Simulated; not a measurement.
# H4Ni4O8, PBE +U: a self-consistent calculation at fixed positions

Program: an electronic-structure code (development build), plane waves with its own PAW datasets. The cell is a known structure type with other elements put in, at an estimated volume. It was generated, and needn't be a real material.

## Input

Lengths are in Å, energies in eV and positions fractional. Keys for the starting density, mixing and convergence are left out.

```yaml
crystal:
  lattice:
    - [4.58267626, -6.24501976, 0.0]
    - [1.52755875, -6.24501976, -3.86382597]
    - [3.05511751, 0.0, -3.86382597]
  atoms:
    - { symbol: H, position: [0.0, 0.0, 0.0] }
    - { symbol: H, position: [0.5, 0.5, 0.5] }
    - { symbol: H, position: [0.25, 0.75, 0.75] }
    - { symbol: H, position: [0.75, 0.25, 0.25] }
    - { symbol: Ni, position: [0.4625, 0.8875, 0.8625] }
    - { symbol: Ni, position: [0.9625, 0.3875, 0.3625] }
    - { symbol: Ni, position: [0.0375, 0.6125, 0.6375] }
    - { symbol: Ni, position: [0.5375, 0.1125, 0.1375] }
    - { symbol: O, position: [0.272, 0.316, 0.434] }
    - { symbol: O, position: [0.772, 0.816, 0.934] }
    - { symbol: O, position: [0.228, 0.184, 0.066] }
    - { symbol: O, position: [0.728, 0.684, 0.566] }
    - { symbol: O, position: [0.1625, 0.9875, 0.7625] }
    - { symbol: O, position: [0.6625, 0.4875, 0.2625] }
    - { symbol: O, position: [0.3375, 0.5125, 0.7375] }
    - { symbol: O, position: [0.8375, 0.0125, 0.2375] }
kpoints:
  mp_grid: { grid: [4, 4, 4], shift: [0.5, 0.0, 0.5] }
magnetization:
  spin_polarized: true
scf:
  occupations: { method: gaussian, width: 0.0122 }
hamiltonian:
  pseudopotentials: { kind: paw }
  xc: pbe
  hubbard:
    projectors: all-electron-ortho-atomic
    sites: [{ species: Ni, l: d, u_eff: 6.25 }]
basis:
  ecutwfc: 420
```

## Result

- Free energy: -27944.7667 eV per cell, -1746.5479 eV per atom (its zero depends on the PAW datasets)
- Energy extrapolated to zero smearing: -27944.7664 eV per cell
- Valence electrons: 124
- k-points at the start of the run: 20
- Spin: collinear
- Total spin moment of the cell: about 4.0 μB

Electrons near each atom are the smooth valence density's integral over a sphere (radii in Å: H 0.66, Ni 1.38, O 0.95). The spheres may overlap, only waves up to 11 Å⁻¹ are summed, and the values aren't ionic charges. The spin moments are the program's own, from other spheres that don't overlap.

| Atom | Electrons | Spin moment, μB |
|---|---|---|
| H 1 | 0.62 | 0.00 |
| H 2 | 0.62 | 0.00 |
| H 3 | 0.62 | 0.00 |
| H 4 | 0.62 | 0.00 |
| Ni 5 | 17.91 | 1.42 |
| Ni 6 | 17.91 | 1.42 |
| Ni 7 | 17.91 | 1.42 |
| Ni 8 | 17.91 | 1.42 |
| O 9 | 5.57 | -0.37 |
| O 10 | 5.57 | -0.37 |
| O 11 | 5.57 | -0.37 |
| O 12 | 5.57 | -0.37 |
| O 13 | 5.67 | -0.06 |
| O 14 | 5.67 | -0.06 |
| O 15 | 5.67 | -0.06 |
| O 16 | 5.67 | -0.06 |

Long-wave Fourier components of the smooth valence density, as its integral over the cell times exp(-iG·r), in electrons:

| h k l | d, Å | Re | Im |
|---|---|---|---|
| 1 1 0 | 6.245 | -41.4 | 0.00 |
| 1 0 -1 | 3.286 | -50.4 | 0.00 |
| 1 2 1 | 3.286 | 50.4 | 0.00 |
| 2 2 0 | 3.123 | -12.3 | 0.00 |
| 1 0 1 | 2.968 | -11.2 | 0.00 |
| 2 1 1 | 2.968 | -11.2 | 0.00 |
| 0 1 -1 | 2.463 | 62.8 | 0.00 |
| 3 2 1 | 2.463 | 62.8 | 0.00 |
| 2 1 -1 | 2.429 | 17.9 | 0.00 |
| 2 3 1 | 2.429 | -17.9 | 0.00 |
| 1 1 2 | 2.354 | 21.3 | 0.00 |
| 1 -1 0 | 2.354 | -21.3 | 0.00 |
| 2 0 0 | 2.354 | 21.3 | 0.00 |
| 2 2 2 | 2.354 | -21.3 | 0.00 |

This state isn't known to be the ground state.
